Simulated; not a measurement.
# RhCe2In8, r2SCAN: a self-consistent calculation at fixed positions

Program: an electronic-structure code (development build), plane waves with its own PAW datasets. The cell matches entry 4000239 of the Crystallography Open Database, at 0.990 times its volume per atom.

## Input

Lengths are in Å, energies in eV and positions fractional. Keys for the starting density, mixing and convergence are left out.

```yaml
crystal:
  lattice:
    - [4.651472, 0.0, 0.0]
    - [0.0, 4.651472, 0.0]
    - [0.0, 0.0, 12.206253]
  atoms:
    - { symbol: Rh, position: [0.0, 0.0, 0.0] }
    - { symbol: Ce, position: [0.0, 0.0, 0.30704] }
    - { symbol: Ce, position: [0.0, 0.0, 0.69296] }
    - { symbol: In, position: [0.5, 0.0, 0.5] }
    - { symbol: In, position: [0.0, 0.5, 0.5] }
    - { symbol: In, position: [0.5, 0.0, 0.11944] }
    - { symbol: In, position: [0.0, 0.5, 0.11944] }
    - { symbol: In, position: [0.5, 0.0, 0.88056] }
    - { symbol: In, position: [0.0, 0.5, 0.88056] }
    - { symbol: In, position: [0.5, 0.5, 0.30563] }
    - { symbol: In, position: [0.5, 0.5, 0.69437] }
kpoints:
  mp_grid: { grid: [4, 4, 2], shift: [0.0, 0.0, 0.5] }
magnetization:
  spin_polarized: false
scf:
  occupations: { method: fermi_dirac, width: 0.0184 }
  lower_state_search: standard
hamiltonian:
  pseudopotentials: { kind: paw }
  xc: r2scan
basis:
  ecutwfc: 500
```

## Result

- Free energy: -64494.9815 eV per cell, -5863.1801 eV per atom (its zero depends on the PAW datasets)
- Energy extrapolated to zero smearing: -64494.9747 eV per cell
- Valence electrons: 145
- k-points at the start of the run: 6
- Spin: not polarised

Electrons near each atom are the smooth valence density's integral over a sphere (radii in Å: Rh 1.40, Ce 1.40, In 1.40). The spheres may overlap, only waves up to 11 Å⁻¹ are summed, and the values aren't ionic charges.

| Atom | Electrons |
|---|---|
| Rh 1 | 16.37 |
| Ce 2 | 9.34 |
| Ce 3 | 9.34 |
| In 4 | 11.48 |
| In 5 | 11.48 |
| In 6 | 11.54 |
| In 7 | 11.54 |
| In 8 | 11.54 |
| In 9 | 11.54 |
| In 10 | 11.49 |
| In 11 | 11.49 |

Long-wave Fourier components of the smooth valence density, as its integral over the cell times exp(-iG·r), in electrons:

| h k l | d, Å | Re | Im |
|---|---|---|---|
| 0 0 1 | 12.206 | 11.6 | 0.00 |
| 0 0 2 | 6.103 | 9.48 | 0.00 |
| 0 1 0 | 4.652 | 9.38 | 0.00 |
| 1 0 0 | 4.652 | 9.38 | 0.00 |
| 0 1 1 | 4.347 | 15.2 | 0.00 |
| 0 1 -1 | 4.347 | 15.2 | 0.00 |
| 1 0 1 | 4.347 | 15.2 | 0.00 |
| 1 0 -1 | 4.347 | 15.2 | 0.00 |
| 0 0 3 | 4.069 | -0.94 | 0.00 |
| 0 1 2 | 3.700 | 17.0 | 0.00 |
| 0 1 -2 | 3.700 | 17.0 | 0.00 |
| 1 0 2 | 3.700 | 17.0 | 0.00 |
| 1 0 -2 | 3.700 | 17.0 | 0.00 |
| 1 1 0 | 3.289 | -10.9 | 0.00 |

This state isn't known to be the ground state.
